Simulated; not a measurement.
# N2V6As2, r2SCAN: a self-consistent calculation at fixed positions

Program: an electronic-structure code (development build), plane waves with its own PAW datasets. The cell is a known structure type with other elements put in, at an estimated volume. It was generated, and needn't be a real material.

## Input

Lengths are in Å, energies in eV and positions fractional. Keys for the starting density, mixing and convergence are left out.

```yaml
crystal:
  lattice:
    - [3.103593, 0.0, 0.0]
    - [1.551796, -5.03044, 0.0]
    - [0.0, 0.0, -7.638926]
  atoms:
    - { symbol: "N", position: [0.5, 0.0, 0.0] }
    - { symbol: "N", position: [0.5, 0.0, 0.5] }
    - { symbol: V, position: [0.1283, 0.7434, 0.948] }
    - { symbol: V, position: [0.8717, 0.2566, 0.448] }
    - { symbol: V, position: [0.8717, 0.2566, 0.052] }
    - { symbol: V, position: [0.1283, 0.7434, 0.552] }
    - { symbol: As, position: [0.756, 0.488, 0.75] }
    - { symbol: As, position: [0.244, 0.512, 0.25] }
    - { symbol: V, position: [0.452, 0.096, 0.75] }
    - { symbol: V, position: [0.548, 0.904, 0.25] }
kpoints:
  mp_grid: { grid: [6, 4, 3], shift: [0.0, 0.5, 0.0] }
magnetization:
  spin_polarized: false
scf:
  occupations: { method: cold, width: 0.0184 }
  lower_state_search: "off"
hamiltonian:
  pseudopotentials: { kind: paw }
  xc: r2scan
basis:
  ecutwfc: 500
```

## Result

- Free energy: -28009.4785 eV per cell, -2800.9478 eV per atom (its zero depends on the PAW datasets)
- Energy extrapolated to zero smearing: -28009.4785 eV per cell
- Valence electrons: 118
- k-points at the start of the run: 24
- Spin: not polarised

Electrons near each atom are the smooth valence density's integral over a sphere (radii in Å: N 1.02, V 1.40, As 1.40). The spheres may overlap, only waves up to 11 Å⁻¹ are summed, and the values aren't ionic charges.

| Atom | Electrons |
|---|---|
| N 1 | 5.15 |
| N 2 | 5.15 |
| V 3 | 12.62 |
| V 4 | 12.62 |
| V 5 | 12.62 |
| V 6 | 12.62 |
| As 7 | 14.68 |
| As 8 | 14.68 |
| V 9 | 12.76 |
| V 10 | 12.76 |

Long-wave Fourier components of the smooth valence density, as its integral over the cell times exp(-iG·r), in electrons:

| h k l | d, Å | Re | Im |
|---|---|---|---|
| 0 1 0 | 5.030 | -0.67 | 0.00 |
| 0 1 1 | 4.201 | 0.27 | 0.00 |
| 0 1 -1 | 4.201 | -0.27 | 0.00 |
| 0 0 2 | 3.820 | -3.92 | 0.00 |
| 0 1 2 | 3.042 | 12.0 | 0.00 |
| 0 1 -2 | 3.042 | 12.0 | 0.00 |
| 1 1 0 | 2.966 | 1.36 | 0.00 |
| 1 0 0 | 2.966 | 1.36 | 0.00 |
| 1 1 1 | 2.765 | 7.13 | 0.00 |
| 1 1 -1 | 2.765 | -7.13 | 0.00 |
| 1 0 1 | 2.765 | -7.12 | 0.00 |
| 1 0 -1 | 2.765 | 7.12 | 0.00 |
| 0 2 0 | 2.515 | -0.35 | 0.00 |
| 0 2 1 | 2.389 | 10.9 | 0.00 |

This state isn't known to be the ground state.
